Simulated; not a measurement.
# O8As4CsRb3, r2SCAN: a self-consistent calculation at fixed positions

Program: an electronic-structure code (development build), plane waves with its own PAW datasets. The cell is a crystal's, with a point defect. It was generated, and needn't be a real material.

## Input

Lengths are in Å, energies in eV and positions fractional. Keys for the starting density, mixing and convergence are left out.

```yaml
crystal:
  lattice:
    - [7.236295, 0.05045, -0.025651]
    - [0.053596, 7.615537, 0.031887]
    - [-0.019021, 0.022257, 5.361542]
  atoms:
    - { symbol: O, position: [0.271886, 0.045879, 0.259112] }
    - { symbol: O, position: [0.7261, 0.950105, 0.733121] }
    - { symbol: O, position: [0.264614, 0.466214, 0.761396] }
    - { symbol: O, position: [0.728717, 0.527616, 0.222265] }
    - { symbol: As, position: [0.16019, 0.884442, 0.239044] }
    - { symbol: As, position: [0.836717, 0.114383, 0.780852] }
    - { symbol: As, position: [0.149266, 0.637283, 0.780635] }
    - { symbol: As, position: [0.861103, 0.364433, 0.315302] }
    - { symbol: Cs, position: [0.33817, 0.400137, 0.2368] }
    - { symbol: Rb, position: [0.630784, 0.616839, 0.719235] }
    - { symbol: Rb, position: [0.376295, 0.094755, 0.736357] }
    - { symbol: Rb, position: [0.646004, 0.892314, 0.241046] }
    - { symbol: O, position: [0.253222, 0.730177, 0.00292] }
    - { symbol: O, position: [0.703413, 0.239673, 0.490356] }
    - { symbol: O, position: [0.726207, 0.241474, 0.989826] }
    - { symbol: O, position: [0.286831, 0.739886, 0.517776] }
kpoints:
  mp_grid: { grid: [3, 3, 4], shift: [0.5, 0.0, 0.5] }
magnetization:
  spin_polarized: false
scf:
  occupations: { method: gaussian, width: 0.1769 }
  lower_state_search: "off"
hamiltonian:
  pseudopotentials: { kind: paw }
  xc: r2scan
basis:
  ecutwfc: 500
```

## Result

- Free energy: -39526.7538 eV per cell, -2470.4221 eV per atom (its zero depends on the PAW datasets)
- Energy extrapolated to zero smearing: -39526.7538 eV per cell
- Valence electrons: 144
- k-points at the start of the run: 18
- Spin: not polarised

Electrons near each atom are the smooth valence density's integral over a sphere (radii in Å: O 0.95, As 1.40, Cs 1.40, Rb 1.40). The spheres may overlap, only waves up to 11 Å⁻¹ are summed, and the values aren't ionic charges.

| Atom | Electrons |
|---|---|
| O 1 | 6.09 |
| O 2 | 6.05 |
| O 3 | 6.02 |
| O 4 | 5.83 |
| As 5 | 15.90 |
| As 6 | 16.26 |
| As 7 | 16.75 |
| As 8 | 15.27 |
| Cs 9 | 6.78 |
| Rb 10 | 7.51 |
| Rb 11 | 7.51 |
| Rb 12 | 7.51 |
| O 13 | 6.03 |
| O 14 | 5.76 |
| O 15 | 5.79 |
| O 16 | 5.70 |

Long-wave Fourier components of the smooth valence density, as its integral over the cell times exp(-iG·r), in electrons:

| h k l | d, Å | Re | Im |
|---|---|---|---|
| 0 1 0 | 7.615 | 2.53 | 1.37 |
| 1 0 0 | 7.236 | 5.34 | -0.44 |
| 0 0 1 | 5.361 | 0.10 | 1.85 |
| 1 1 0 | 5.282 | 31.6 | 2.66 |
| 1 -1 0 | 5.209 | -34.8 | 3.14 |
| 0 1 1 | 4.401 | -1.23 | 3.20 |
| 0 1 -1 | 4.367 | 4.84 | 4.20 |
| 1 0 -1 | 4.322 | 4.01 | -2.20 |
| 1 0 1 | 4.293 | 0.92 | -6.43 |
| 0 2 0 | 3.807 | 2.43 | -3.38 |
| 1 1 1 | 3.764 | -31.3 | 9.24 |
| 1 1 -1 | 3.762 | 37.7 | 7.48 |
| 1 -1 -1 | 3.756 | 31.4 | 2.86 |
| 1 -1 1 | 3.716 | -28.8 | 0.45 |

This state isn't known to be the ground state.
